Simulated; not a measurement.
# Cs4P6, r2SCAN: a self-consistent calculation at fixed positions

Program: an electronic-structure code (development build), plane waves with its own PAW datasets. The cell matches entry 1539583 of the Crystallography Open Database, at 1.036 times its volume per atom.

## Input

Lengths are in Å, energies in eV and positions fractional. Keys for the starting density, mixing and convergence are left out.

```yaml
crystal:
  lattice:
    - [-5.045994, 0.0, 4.775781]
    - [5.045994, 0.0, 4.775781]
    - [0.0, 7.589737, 4.775781]
  atoms:
    - { symbol: Cs, position: [0.75, 0.25, 0.5] }
    - { symbol: Cs, position: [0.25, 0.75, 0.5] }
    - { symbol: P, position: [0.1246, 0.1246, 0.1424] }
    - { symbol: P, position: [0.267, 0.267, 0.8576] }
    - { symbol: P, position: [0.8754, 0.8754, 0.8576] }
    - { symbol: P, position: [0.733, 0.733, 0.1424] }
    - { symbol: P, position: [0.8565, 0.8565, 0.287] }
    - { symbol: P, position: [0.1435, 0.1435, 0.713] }
    - { symbol: Cs, position: [0.71227, 0.28773, 0.0] }
    - { symbol: Cs, position: [0.28773, 0.71227, 0.0] }
kpoints:
  mp_grid: { grid: [3, 3, 3], shift: [0.5, 0.5, 0.0] }
magnetization:
  spin_polarized: false
scf:
  occupations: { method: fermi_dirac, width: 0.0332 }
  lower_state_search: "off"
hamiltonian:
  pseudopotentials: { kind: paw }
  xc: r2scan
basis:
  ecutwfc: 500
```

## Result

- Free energy: -27304.8131 eV per cell, -2730.4813 eV per atom (its zero depends on the PAW datasets)
- Energy extrapolated to zero smearing: -27304.8131 eV per cell
- Valence electrons: 66
- k-points at the start of the run: 8
- Spin: not polarised

Electrons near each atom are the smooth valence density's integral over a sphere (radii in Å: Cs 1.40, P 1.39). The spheres may overlap, only waves up to 11 Å⁻¹ are summed, and the values aren't ionic charges.

| Atom | Electrons |
|---|---|
| Cs 1 | 6.68 |
| Cs 2 | 6.68 |
| P 3 | 4.70 |
| P 4 | 4.70 |
| P 5 | 4.70 |
| P 6 | 4.70 |
| P 7 | 4.68 |
| P 8 | 4.68 |
| Cs 9 | 6.70 |
| Cs 10 | 6.70 |

Long-wave Fourier components of the smooth valence density, as its integral over the cell times exp(-iG·r), in electrons:

| h k l | d, Å | Re | Im |
|---|---|---|---|
| 0 0 1 | 7.590 | 8.95 | 0.00 |
| 0 1 0 | 6.309 | 6.74 | 0.00 |
| 0 1 1 | 6.309 | 6.74 | 0.00 |
| 1 0 0 | 6.309 | 6.74 | 0.00 |
| 1 0 1 | 6.309 | 6.74 | 0.00 |
| 1 -1 0 | 5.046 | -0.83 | 0.00 |
| 1 1 1 | 4.776 | -4.03 | 0.00 |
| 1 -1 1 | 4.202 | 6.99 | 0.00 |
| 1 -1 -1 | 4.202 | 6.99 | 0.00 |
| 0 1 2 | 4.088 | -6.79 | 0.00 |
| 0 1 -1 | 4.088 | -6.79 | 0.00 |
| 1 0 2 | 4.088 | -6.79 | 0.00 |
| 1 0 -1 | 4.088 | -6.79 | 0.00 |
| 1 1 0 | 4.042 | 11.6 | 0.00 |

This state isn't known to be the ground state.
